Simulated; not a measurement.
# SnZr2Sb3, PBEsol: a self-consistent calculation at fixed positions

Program: an electronic-structure code (development build), plane waves with its own PAW datasets. The cell is a known structure type with other elements put in, at an estimated volume, with no exact symmetry. It was generated, and needn't be a real material.

## Input

Lengths are in Å, energies in eV and positions fractional. Keys for the starting density, mixing and convergence are left out.

```yaml
crystal:
  lattice:
    - [4.12276172, -0.05194998, 0.13490268]
    - [-0.05194998, 4.08064295, -0.15335799]
    - [0.29775198, -0.33848623, 8.72098166]
  atoms:
    - { symbol: Sn, position: [0.005912, 0.020285, 0.006363] }
    - { symbol: Zr, position: [0.009716, 0.498298, 0.726839] }
    - { symbol: Zr, position: [0.51728, 0.018025, 0.263606] }
    - { symbol: Sb, position: [0.487782, 0.500306, 0.992712] }
    - { symbol: Sb, position: [0.957801, 0.521052, 0.394242] }
    - { symbol: Sb, position: [0.484475, 0.997652, 0.613996] }
kpoints:
  mp_grid: { grid: [5, 5, 2], shift: [0.5, 0.0, 0.0] }
magnetization:
  spin_polarized: false
scf:
  occupations: { method: fermi_dirac }
  lower_state_search: "off"
hamiltonian:
  pseudopotentials: { kind: paw }
  xc: pbesol
basis:
  ecutwfc: 420
```

## Result

- Free energy: -33434.3037 eV per cell, -5572.3840 eV per atom (its zero depends on the PAW datasets)
- Energy extrapolated to zero smearing: -33434.2642 eV per cell
- Valence electrons: 83
- k-points at the start of the run: 26
- Spin: not polarised

Electrons near each atom are the smooth valence density's integral over a sphere (radii in Å: Sn 1.40, Zr 1.40, Sb 1.40). The spheres may overlap, only waves up to 11 Å⁻¹ are summed, and the values aren't ionic charges.

| Atom | Electrons |
|---|---|
| Sn 1 | 12.43 |
| Zr 2 | 9.98 |
| Zr 3 | 9.96 |
| Sb 4 | 13.27 |
| Sb 5 | 13.16 |
| Sb 6 | 13.18 |

Long-wave Fourier components of the smooth valence density, as its integral over the cell times exp(-iG·r), in electrons:

| h k l | d, Å | Re | Im |
|---|---|---|---|
| 0 0 1 | 8.688 | 2.84 | 0.59 |
| 0 0 2 | 4.344 | 9.96 | -0.99 |
| 1 0 0 | 4.115 | -1.06 | 1.01 |
| 0 1 0 | 4.071 | -0.82 | -0.61 |
| 1 0 1 | 3.817 | 2.38 | -1.84 |
| 0 1 -1 | 3.797 | -0.07 | -0.08 |
| 1 0 -1 | 3.628 | -4.84 | -2.97 |
| 0 1 1 | 3.584 | -0.18 | -4.17 |
| 1 0 2 | 3.090 | -3.12 | 12.4 |
| 0 1 -2 | 3.088 | -0.81 | 16.5 |
| 1 -1 0 | 2.926 | -11.4 | -2.26 |
| 0 0 3 | 2.896 | 28.3 | -0.07 |
| 1 0 -2 | 2.894 | 3.44 | -13.4 |
| 0 1 2 | 2.865 | -2.71 | -15.6 |

This state isn't known to be the ground state.
